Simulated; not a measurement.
# BiK3Cl6, r2SCAN: a self-consistent calculation at fixed positions

Program: an electronic-structure code (development build), plane waves with its own PAW datasets. The cell is a known structure type with other elements put in, then strained and with its atoms displaced. It was generated, and needn't be a real material.

## Input

Lengths are in Å, energies in eV and positions fractional. Keys for the starting density, mixing and convergence are left out.

```yaml
crystal:
  lattice:
    - [-0.082836, 5.328422, 5.330612]
    - [5.308448, -0.01567, 5.263445]
    - [5.296847, 5.249655, -0.004069]
  atoms:
    - { symbol: Bi, position: [0.001678, 0.029769, 0.016864] }
    - { symbol: K, position: [0.476419, 0.485401, 0.539357] }
    - { symbol: Cl, position: [0.760239, 0.210779, 0.228038] }
    - { symbol: Cl, position: [0.202314, 0.779288, 0.245029] }
    - { symbol: Cl, position: [0.225185, 0.782602, 0.769253] }
    - { symbol: Cl, position: [0.74373, 0.255947, 0.789345] }
    - { symbol: Cl, position: [0.212878, 0.257474, 0.763878] }
    - { symbol: Cl, position: [0.790068, 0.775918, 0.205823] }
    - { symbol: K, position: [0.24561, 0.285923, 0.236342] }
    - { symbol: K, position: [0.77666, 0.721215, 0.735494] }
kpoints:
  mp_grid: { grid: [3, 3, 3], shift: [0.0, 0.0, 0.0] }
magnetization:
  spin_polarized: false
scf:
  occupations: { method: tetrahedron }
  lower_state_search: "off"
hamiltonian:
  pseudopotentials: { kind: paw }
  xc: r2scan
basis:
  ecutwfc: 500
```

## Result

- Free energy: -23552.5434 eV per cell, -2355.2543 eV per atom (its zero depends on the PAW datasets)
- Valence electrons: 84
- k-points at the start of the run: 14
- Spin: not polarised

Electrons near each atom are the smooth valence density's integral over a sphere (radii in Å: Bi 1.40, K 1.40, Cl 1.28). The spheres may overlap, only waves up to 11 Å⁻¹ are summed, and the values aren't ionic charges.

| Atom | Electrons |
|---|---|
| Bi 1 | 13.36 |
| K 2 | 7.95 |
| Cl 3 | 6.52 |
| Cl 4 | 6.40 |
| Cl 5 | 6.28 |
| Cl 6 | 6.31 |
| Cl 7 | 6.40 |
| Cl 8 | 6.31 |
| K 9 | 7.76 |
| K 10 | 7.77 |

Long-wave Fourier components of the smooth valence density, as its integral over the cell times exp(-iG·r), in electrons:

| h k l | d, Å | Re | Im |
|---|---|---|---|
| 1 0 0 | 6.223 | 12.2 | -1.04 |
| 0 1 0 | 6.119 | 5.89 | -2.85 |
| 0 0 1 | 6.101 | 10.3 | 0.76 |
| 1 1 1 | 6.096 | 12.6 | -3.21 |
| 0 1 1 | 5.343 | 16.4 | -8.31 |
| 1 1 0 | 5.298 | 16.4 | 3.38 |
| 1 0 1 | 5.296 | 16.5 | -1.37 |
| 1 -1 0 | 3.795 | 18.5 | -0.43 |
| 1 0 -1 | 3.787 | 18.3 | 4.41 |
| 2 1 1 | 3.768 | 18.7 | -2.73 |
| 1 2 1 | 3.738 | 17.5 | -5.37 |
| 1 1 2 | 3.729 | 18.3 | -2.90 |
| 0 1 -1 | 3.724 | 18.0 | 1.82 |
| 1 -1 -1 | 3.248 | -0.48 | 1.31 |

This state isn't known to be the ground state.
